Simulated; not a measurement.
# Mg7O8, r2SCAN: a self-consistent calculation at fixed positions

Program: an electronic-structure code (development build), plane waves with its own PAW datasets. The cell is a crystal's, with a point defect. It was generated, and needn't be a real material.

## Input

Lengths are in Å, energies in eV and positions fractional. Keys for the starting density, mixing and convergence are left out.

```yaml
crystal:
  lattice:
    - [0.0, 4.24800887, 4.24800887]
    - [4.24800887, 0.0, 4.24800887]
    - [4.24800887, 4.24800887, 0.0]
  atoms:
    - { symbol: Mg, position: [0.0, 0.0, 0.5] }
    - { symbol: Mg, position: [0.0, 0.5, 0.0] }
    - { symbol: Mg, position: [0.0, 0.5, 0.5] }
    - { symbol: Mg, position: [0.5, 0.0, 0.0] }
    - { symbol: Mg, position: [0.5, 0.0, 0.5] }
    - { symbol: Mg, position: [0.5, 0.5, 0.0] }
    - { symbol: Mg, position: [0.5, 0.5, 0.5] }
    - { symbol: O, position: [0.25, 0.25, 0.25] }
    - { symbol: O, position: [0.25, 0.25, 0.75], spin: 0.3333 }
    - { symbol: O, position: [0.25, 0.75, 0.25], spin: 0.3333 }
    - { symbol: O, position: [0.25, 0.75, 0.75], spin: 0.3333 }
    - { symbol: O, position: [0.75, 0.25, 0.25], spin: 0.3333 }
    - { symbol: O, position: [0.75, 0.25, 0.75], spin: 0.3333 }
    - { symbol: O, position: [0.75, 0.75, 0.25], spin: 0.3333 }
    - { symbol: O, position: [0.75, 0.75, 0.75] }
kpoints:
  mp_grid: { grid: [4, 4, 4], shift: [0.0, 0.0, 0.0] }
magnetization:
  spin_polarized: true
scf:
  occupations: { method: fermi_dirac }
hamiltonian:
  pseudopotentials: { kind: paw }
  xc: r2scan
basis:
  ecutwfc: 500
```

## Result

- Free energy: -18050.7901 eV per cell, -1203.3860 eV per atom (its zero depends on the PAW datasets)
- Energy extrapolated to zero smearing: -18050.7008 eV per cell
- Valence electrons: 118
- k-points at the start of the run: 8
- Spin: collinear
- Total spin moment of the cell: about 2.0 μB

Electrons near each atom are the smooth valence density's integral over a sphere (radii in Å: Mg 1.40, O 0.95). The spheres may overlap, only waves up to 11 Å⁻¹ are summed, and the values aren't ionic charges. The spin moments are the program's own, from other spheres that don't overlap.

| Atom | Electrons | Spin moment, μB |
|---|---|---|
| Mg 1 | 9.56 | 0.00 |
| Mg 2 | 9.56 | 0.00 |
| Mg 3 | 9.56 | 0.00 |
| Mg 4 | 9.56 | 0.00 |
| Mg 5 | 9.56 | 0.00 |
| Mg 6 | 9.56 | 0.00 |
| Mg 7 | 9.61 | 0.00 |
| O 8 | 5.80 | 0.02 |
| O 9 | 5.68 | 0.32 |
| O 10 | 5.68 | 0.32 |
| O 11 | 5.68 | 0.32 |
| O 12 | 5.68 | 0.32 |
| O 13 | 5.68 | 0.32 |
| O 14 | 5.68 | 0.32 |
| O 15 | 5.80 | 0.02 |

Long-wave Fourier components of the smooth valence density, as the integral over the cell of the density times exp(-iG·r), in electrons:

| h k l | d, Å | Re | Im |
|---|---|---|---|
| 0 0 1 | 4.905 | -8.36 | 0.00 |
| 0 1 0 | 4.905 | -8.36 | 0.00 |
| 1 0 0 | 4.905 | -8.36 | 0.00 |
| 1 1 1 | 4.905 | -8.36 | 0.00 |
| 0 1 1 | 4.248 | -8.13 | 0.00 |
| 1 0 1 | 4.248 | -8.13 | 0.00 |
| 1 1 0 | 4.248 | -8.13 | 0.00 |
| 0 1 -1 | 3.004 | -6.98 | 0.00 |
| 1 0 -1 | 3.004 | -6.98 | 0.00 |
| 1 1 2 | 3.004 | -6.98 | 0.00 |
| 1 2 1 | 3.004 | -6.98 | 0.00 |
| 1 -1 0 | 3.004 | -6.98 | 0.00 |
| 2 1 1 | 3.004 | -6.98 | 0.00 |
| 0 1 2 | 2.562 | -6.55 | 0.00 |

This state isn't known to be the ground state.
